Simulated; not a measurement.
# Ta6Au2, r2SCAN: a self-consistent calculation at fixed positions

Program: an electronic-structure code (development build), plane waves with its own PAW datasets. The cell is a crystal's, with a point defect. It was generated, and needn't be a real material.

## Input

Lengths are in Å, energies in eV and positions fractional. Keys for the starting density, mixing and convergence are left out.

```yaml
crystal:
  lattice:
    - [5.179122, 0.044657, -0.028835]
    - [0.044657, 5.285266, -0.080953]
    - [-0.028835, -0.080953, 5.288367]
  atoms:
    - { symbol: Ta, position: [0.249846, 0.000147, 0.495797] }
    - { symbol: Ta, position: [0.512092, 0.751643, 0.997596] }
    - { symbol: Ta, position: [0.75424, 0.005747, 0.496143] }
    - { symbol: Au, position: [0.500588, 0.249747, 0.994106] }
    - { symbol: Ta, position: [0.015587, 0.509741, 0.751616] }
    - { symbol: Ta, position: [0.993172, 0.507052, 0.246768] }
    - { symbol: Au, position: [0.006087, 0.000542, 0.995258] }
    - { symbol: Ta, position: [0.501285, 0.495237, 0.492754] }
kpoints:
  mp_grid: { grid: [4, 4, 4], shift: [0.0, 0.5, 0.0] }
magnetization:
  spin_polarized: false
scf:
  occupations: { method: methfessel_paxton, width: 0.0716 }
  lower_state_search: "off"
hamiltonian:
  pseudopotentials: { kind: paw }
  xc: r2scan
basis:
  ecutwfc: 500
```

## Result

- Free energy: -85992.7680 eV per cell, -10749.0960 eV per atom (its zero depends on the PAW datasets)
- Energy extrapolated to zero smearing: -85992.7679 eV per cell
- Valence electrons: 116
- k-points at the start of the run: 32
- Spin: not polarised

Electrons near each atom are the smooth valence density's integral over a sphere (radii in Å: Ta 1.40, Au 1.40). The spheres may overlap, only waves up to 11 Å⁻¹ are summed, and the values aren't ionic charges.

| Atom | Electrons |
|---|---|
| Ta 1 | 11.31 |
| Ta 2 | 11.14 |
| Ta 3 | 11.31 |
| Au 4 | 18.06 |
| Ta 5 | 11.29 |
| Ta 6 | 11.29 |
| Au 7 | 18.10 |
| Ta 8 | 11.30 |

Long-wave Fourier components of the smooth valence density, as its integral over the cell times exp(-iG·r), in electrons:

| h k l | d, Å | Re | Im |
|---|---|---|---|
| 0 0 1 | 5.286 | 11.9 | 0.25 |
| 0 1 0 | 5.283 | 5.94 | -5.44 |
| 1 0 0 | 5.178 | 0.27 | -0.26 |
| 0 1 -1 | 3.795 | 5.19 | -5.48 |
| 1 1 0 | 3.729 | 5.45 | 6.51 |
| 1 0 -1 | 3.719 | -1.08 | -0.03 |
| 0 1 1 | 3.681 | 5.61 | -4.72 |
| 1 0 1 | 3.680 | 1.22 | 0.20 |
| 1 -1 0 | 3.667 | 5.92 | -6.77 |
| 1 1 -1 | 3.090 | 5.47 | 4.55 |
| 1 -1 1 | 3.033 | 4.94 | -5.40 |
| 1 1 1 | 3.006 | 2.66 | 4.76 |
| 1 -1 -1 | 2.994 | 5.91 | -5.45 |
| 0 0 2 | 2.643 | 31.9 | 2.51 |

This state isn't known to be the ground state.
